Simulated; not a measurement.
# Fe4B4Y3C3, a composed functional: a self-consistent calculation at fixed positions

Program: an electronic-structure code (development build), plane waves with its own PAW datasets. The cell is a known structure type with other elements put in, at an estimated volume. It was generated, and needn't be a real material.

## Input

Lengths are in Å, energies in eV and positions fractional. Keys for the starting density, mixing and convergence are left out.

```yaml
crystal:
  lattice:
    - [0.0, 3.55550213, 0.0]
    - [3.55550213, 0.0, 0.0]
    - [1.77775057, 1.77775057, -12.80910986]
  atoms:
    - { symbol: Fe, position: [0.10105, 0.60105, 0.7979] }
    - { symbol: Fe, position: [0.60105, 0.10105, 0.7979] }
    - { symbol: Fe, position: [0.89895, 0.39895, 0.2021] }
    - { symbol: Fe, position: [0.39895, 0.89895, 0.2021] }
    - { symbol: B, position: [0.1471, 0.1471, 0.7058] }
    - { symbol: B, position: [0.8529, 0.8529, 0.2942] }
    - { symbol: B, position: [0.5578, 0.5578, 0.8844] }
    - { symbol: B, position: [0.4422, 0.4422, 0.1156] }
    - { symbol: "Y", position: [0.0, 0.0, 0.0] }
    - { symbol: C, position: [0.2037, 0.2037, 0.5926] }
    - { symbol: C, position: [0.7963, 0.7963, 0.4074] }
    - { symbol: C, position: [0.5, 0.5, 0.0] }
    - { symbol: "Y", position: [0.29935, 0.29935, 0.4013] }
    - { symbol: "Y", position: [0.70065, 0.70065, 0.5987] }
kpoints:
  mp_grid: { grid: [5, 5, 2], shift: [0.5, 0.5, 0.0] }
magnetization:
  spin_polarized: false
scf:
  occupations: { method: methfessel_paxton, width: 0.0601 }
  lower_state_search: "off"
hamiltonian:
  pseudopotentials: { kind: paw }
  xc: { exchange: { rpbe: 0.15, b88: 0.85 }, correlation: lyp }
basis:
  ecutwfc: 420
```

## Result

- Free energy: -30916.7352 eV per cell, -2208.3382 eV per atom (its zero depends on the PAW datasets)
- Energy extrapolated to zero smearing: -30916.7324 eV per cell
- Valence electrons: 121
- k-points at the start of the run: 18
- Spin: not polarised

Electrons near each atom are the smooth valence density's integral over a sphere (radii in Å: Fe 1.40, B 1.15, Y 1.40, C 1.06). The spheres may overlap, only waves up to 11 Å⁻¹ are summed, and the values aren't ionic charges.

| Atom | Electrons |
|---|---|
| Fe 1 | 16.25 |
| Fe 2 | 16.25 |
| Fe 3 | 16.25 |
| Fe 4 | 16.25 |
| B 5 | 3.55 |
| B 6 | 3.55 |
| B 7 | 3.53 |
| B 8 | 3.53 |
| Y 9 | 9.02 |
| C 10 | 4.05 |
| C 11 | 4.05 |
| C 12 | 4.32 |
| Y 13 | 9.06 |
| Y 14 | 9.06 |

Long-wave Fourier components of the smooth valence density, as its integral over the cell times exp(-iG·r), in electrons:

| h k l | d, Å | Re | Im |
|---|---|---|---|
| 0 0 1 | 12.809 | 12.1 | 0.00 |
| 0 0 2 | 6.405 | -30.9 | 0.00 |
| 0 0 3 | 4.270 | -25.9 | 0.00 |
| 0 1 0 | 3.522 | 0.07 | 0.00 |
| 0 1 1 | 3.522 | 0.07 | 0.00 |
| 1 0 0 | 3.522 | 0.07 | 0.00 |
| 1 0 1 | 3.522 | 0.07 | 0.00 |
| 0 1 -1 | 3.282 | 3.87 | 0.00 |
| 1 0 -1 | 3.282 | 3.87 | 0.00 |
| 0 1 2 | 3.282 | 3.88 | 0.00 |
| 1 0 2 | 3.282 | 3.88 | 0.00 |
| 0 0 4 | 3.202 | 11.2 | 0.00 |
| 0 1 -2 | 2.921 | -2.32 | 0.00 |
| 1 0 -2 | 2.921 | -2.32 | 0.00 |

This state isn't known to be the ground state.
